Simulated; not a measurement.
# S2F2Nd2, a composed functional: a self-consistent calculation at fixed positions

Program: an electronic-structure code (development build), plane waves with its own PAW datasets. The cell matches entry 1532166 of the Crystallography Open Database, at 0.984 times its volume per atom.

## Input

Lengths are in Å, energies in eV and positions fractional. Keys for the starting density, mixing and convergence are left out.

```yaml
crystal:
  lattice:
    - [3.917882, 0.0, 0.0]
    - [0.0, 3.917882, 0.0]
    - [0.0, 0.0, 6.878897]
  atoms:
    - { symbol: S, position: [0.25, 0.25, 0.6486] }
    - { symbol: S, position: [0.75, 0.75, 0.3514] }
    - { symbol: F, position: [0.75, 0.25, 0.0] }
    - { symbol: F, position: [0.25, 0.75, 0.0] }
    - { symbol: Nd, position: [0.25, 0.25, 0.23007], spin: 3.0 }
    - { symbol: Nd, position: [0.75, 0.75, 0.76993], spin: 3.0 }
kpoints:
  mp_grid: { grid: [5, 5, 3], shift: [0, 0, 0] }
magnetization:
  spin_polarized: true
scf:
  occupations: { method: fermi_dirac }
hamiltonian:
  pseudopotentials: { kind: paw }
  xc:
    exchange: pbe
    correlation: pbe
    exx: { coeff: 0.319, omega: 0.102 }
basis:
  ecutwfc: 420
```

## Result

- Free energy: -18105.3303 eV per cell, -3017.5550 eV per atom (its zero depends on the PAW datasets)
- Energy extrapolated to zero smearing: -18105.3303 eV per cell
- Valence electrons: 54
- k-points at the start of the run: 12
- Spin: collinear
- Total spin moment of the cell: about 6.0 μB

Electrons near each atom are the smooth valence density's integral over a sphere (radii in Å: S 1.32, F 0.96, Nd 1.40). The spheres may overlap, only waves up to 11 Å⁻¹ are summed, and the values aren't ionic charges. The spin moments are the program's own, from other spheres that don't overlap.

| Atom | Electrons | Spin moment, μB |
|---|---|---|
| S 1 | 5.48 | -0.03 |
| S 2 | 5.48 | -0.03 |
| F 3 | 6.78 | 0.00 |
| F 4 | 6.78 | 0.00 |
| Nd 5 | 11.32 | 2.94 |
| Nd 6 | 11.32 | 2.94 |

Long-wave Fourier components of the smooth valence density, as its integral over the cell times exp(-iG·r), in electrons:

| h k l | d, Å | Re | Im |
|---|---|---|---|
| 0 0 1 | 6.879 | 10.0 | 0.00 |
| 0 0 2 | 3.439 | -4.90 | 0.00 |
| 0 1 1 | 3.404 | -9.49 | 0.00 |
| 0 1 -1 | 3.404 | 9.49 | 0.00 |
| 1 0 1 | 3.404 | -9.49 | 0.00 |
| 1 0 -1 | 3.404 | 9.49 | 0.00 |
| 1 1 0 | 2.770 | -5.76 | 0.00 |
| 1 -1 0 | 2.770 | 5.76 | 0.00 |
| 0 1 2 | 2.585 | -6.38 | 0.00 |
| 0 1 -2 | 2.585 | 6.38 | 0.00 |
| 1 0 2 | 2.585 | -6.38 | 0.00 |
| 1 0 -2 | 2.585 | 6.38 | 0.00 |
| 1 1 1 | 2.570 | 11.1 | 0.01 |
| 1 1 -1 | 2.570 | 11.1 | -0.01 |

This state isn't known to be the ground state. An open f shell has many self-consistent states, and a run often ends in a higher one.
